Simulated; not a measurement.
# MoBr6Mg2, a composed functional: a self-consistent calculation at fixed positions

Program: an electronic-structure code (development build), plane waves with its own PAW datasets. The cell is a known structure type with other elements put in, at an estimated volume. It was generated, and needn't be a real material.

## Input

Lengths are in Å, energies in eV and positions fractional. Keys for the starting density, mixing and convergence are left out.

```yaml
crystal:
  lattice:
    - [0.0, 5.000008, 5.000008]
    - [5.000008, 0.0, 5.000008]
    - [5.000008, 5.000008, 0.0]
  atoms:
    - { symbol: Mo, position: [0.0, 0.0, 0.0] }
    - { symbol: Br, position: [0.761, 0.239, 0.239] }
    - { symbol: Br, position: [0.239, 0.761, 0.239] }
    - { symbol: Br, position: [0.239, 0.761, 0.761] }
    - { symbol: Br, position: [0.761, 0.239, 0.761] }
    - { symbol: Br, position: [0.239, 0.239, 0.761] }
    - { symbol: Br, position: [0.761, 0.761, 0.239] }
    - { symbol: Mg, position: [0.25, 0.25, 0.25] }
    - { symbol: Mg, position: [0.75, 0.75, 0.75] }
kpoints:
  mp_grid: { grid: [2, 2, 2], shift: [0, 0, 0] }
magnetization:
  spin_polarized: false
scf:
  occupations: { method: fermi_dirac, width: 0.0331 }
hamiltonian:
  pseudopotentials: { kind: paw }
  xc: { preset: r2scan0, exx: 0.073 }
total_charge: 2
basis:
  ecutwfc: 500
```

## Result

The hybrid ran on the mesh above. Its free energy and density were then corrected to a 3×3×3 mesh, by adding the change that an r2SCAN run showed between the two meshes.

- Free energy: -25590.8910 eV per cell, -2843.4323 eV per atom (its zero depends on the PAW datasets)
- Valence electrons: 74
- k-points at the start of the run: 3
- Spin: not polarised

Electrons near each atom are the smooth valence density's integral over a sphere (radii in Å: Mo 1.40, Br 1.40, Mg 1.40). The spheres may overlap, only waves up to 11 Å⁻¹ are summed, and the values aren't ionic charges.

| Atom | Electrons |
|---|---|
| Mo 1 | 12.86 |
| Br 2 | 6.12 |
| Br 3 | 6.12 |
| Br 4 | 6.12 |
| Br 5 | 6.12 |
| Br 6 | 6.12 |
| Br 7 | 6.12 |
| Mg 8 | 8.20 |
| Mg 9 | 8.20 |

Long-wave Fourier components of the smooth valence density, as its integral over the cell times exp(-iG·r), in electrons:

| h k l | d, Å | Re | Im |
|---|---|---|---|
| 0 0 1 | 5.774 | 13.8 | 0.00 |
| 0 1 0 | 5.774 | 13.8 | 0.00 |
| 1 0 0 | 5.774 | 13.8 | 0.00 |
| 1 1 1 | 5.774 | 13.8 | 0.00 |
| 0 1 1 | 5.000 | 4.94 | 0.00 |
| 1 0 1 | 5.000 | 4.94 | 0.00 |
| 1 1 0 | 5.000 | 4.94 | 0.00 |
| 0 1 -1 | 3.535 | 16.1 | 0.00 |
| 1 0 -1 | 3.535 | 16.1 | 0.00 |
| 1 1 2 | 3.535 | 16.1 | 0.00 |
| 1 2 1 | 3.535 | 16.1 | 0.00 |
| 1 -1 0 | 3.535 | 16.1 | 0.00 |
| 2 1 1 | 3.535 | 16.1 | 0.00 |
| 0 1 2 | 3.015 | 7.22 | 0.00 |

This state isn't known to be the ground state.
